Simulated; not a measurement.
# Ge6Yb10, a composed functional: a self-consistent calculation at fixed positions

Program: an electronic-structure code (development build), plane waves with its own PAW datasets. The cell matches entry 1533952 of the Crystallography Open Database, at 1.022 times its volume per atom.

## Input

Lengths are in Å, energies in eV and positions fractional. Keys for the starting density, mixing and convergence are left out.

```yaml
crystal:
  lattice:
    - [8.47568816, 0.0, 0.0]
    - [-4.23784408, 7.34015952, 0.0]
    - [0.0, 0.0, 6.52224]
  atoms:
    - { symbol: Ge, position: [0.6073, 0.0, 0.25] }
    - { symbol: Ge, position: [0.6073, 0.6073, 0.75] }
    - { symbol: Ge, position: [0.0, 0.6073, 0.25] }
    - { symbol: Ge, position: [0.3927, 0.0, 0.75] }
    - { symbol: Ge, position: [0.3927, 0.3927, 0.25] }
    - { symbol: Ge, position: [0.0, 0.3927, 0.75] }
    - { symbol: Yb, position: [0.3333, 0.6667, 0.0] }
    - { symbol: Yb, position: [0.6666, 0.3333, 0.5] }
    - { symbol: Yb, position: [0.6667, 0.3333, 0.0] }
    - { symbol: Yb, position: [0.3334, 0.6667, 0.5] }
    - { symbol: Yb, position: [0.252, 0.0, 0.25] }
    - { symbol: Yb, position: [0.252, 0.252, 0.75] }
    - { symbol: Yb, position: [0.0, 0.252, 0.25] }
    - { symbol: Yb, position: [0.748, 0.0, 0.75] }
    - { symbol: Yb, position: [0.748, 0.748, 0.25] }
    - { symbol: Yb, position: [0.0, 0.748, 0.75] }
kpoints:
  mp_grid: { grid: [3, 3, 3], shift: [0.0, 0.0, 0.5] }
magnetization:
  spin_polarized: false
scf:
  occupations: { method: fermi_dirac }
  lower_state_search: "off"
hamiltonian:
  pseudopotentials: { kind: paw }
  xc: { exchange: pbe, correlation: pbe }
basis:
  ecutwfc: 420
```

## Result

- Free energy: -163730.5283 eV per cell, -10233.1580 eV per atom (its zero depends on the PAW datasets)
- Energy extrapolated to zero smearing: -163729.8419 eV per cell
- Valence electrons: 324
- k-points at the start of the run: 10
- Spin: not polarised

Electrons near each atom are the smooth valence density's integral over a sphere (radii in Å: Ge 1.40, Yb 1.40). The spheres may overlap, only waves up to 11 Å⁻¹ are summed, and the values aren't ionic charges.

| Atom | Electrons |
|---|---|
| Ge 1 | 13.00 |
| Ge 2 | 13.01 |
| Ge 3 | 13.01 |
| Ge 4 | 13.00 |
| Ge 5 | 13.01 |
| Ge 6 | 13.01 |
| Yb 7 | 22.11 |
| Yb 8 | 22.11 |
| Yb 9 | 22.11 |
| Yb 10 | 22.11 |
| Yb 11 | 22.00 |
| Yb 12 | 22.00 |
| Yb 13 | 22.00 |
| Yb 14 | 22.00 |
| Yb 15 | 22.00 |
| Yb 16 | 22.00 |

Long-wave Fourier components of the smooth valence density, as its integral over the cell times exp(-iG·r), in electrons:

| h k l | d, Å | Re | Im |
|---|---|---|---|
| 1 0 0 | 7.340 | -15.9 | 0.00 |
| 1 -1 0 | 7.340 | -15.9 | 0.00 |
| 0 1 0 | 7.340 | -15.9 | 0.00 |
| 1 0 1 | 4.876 | 0.02 | 0.00 |
| 1 0 -1 | 4.876 | 0.02 | 0.00 |
| 1 -1 1 | 4.876 | -0.02 | 0.00 |
| 1 -1 -1 | 4.876 | -0.02 | 0.00 |
| 2 -1 0 | 4.238 | 6.84 | 0.00 |
| 1 1 0 | 4.238 | 6.84 | 0.00 |
| 1 -2 0 | 4.238 | 6.84 | 0.00 |
| 2 0 0 | 3.670 | -41.9 | 0.00 |
| 2 -2 0 | 3.670 | -41.9 | 0.00 |
| 0 2 0 | 3.670 | -41.9 | 0.00 |
| 2 -1 1 | 3.554 | 25.2 | 0.00 |

This state isn't known to be the ground state.
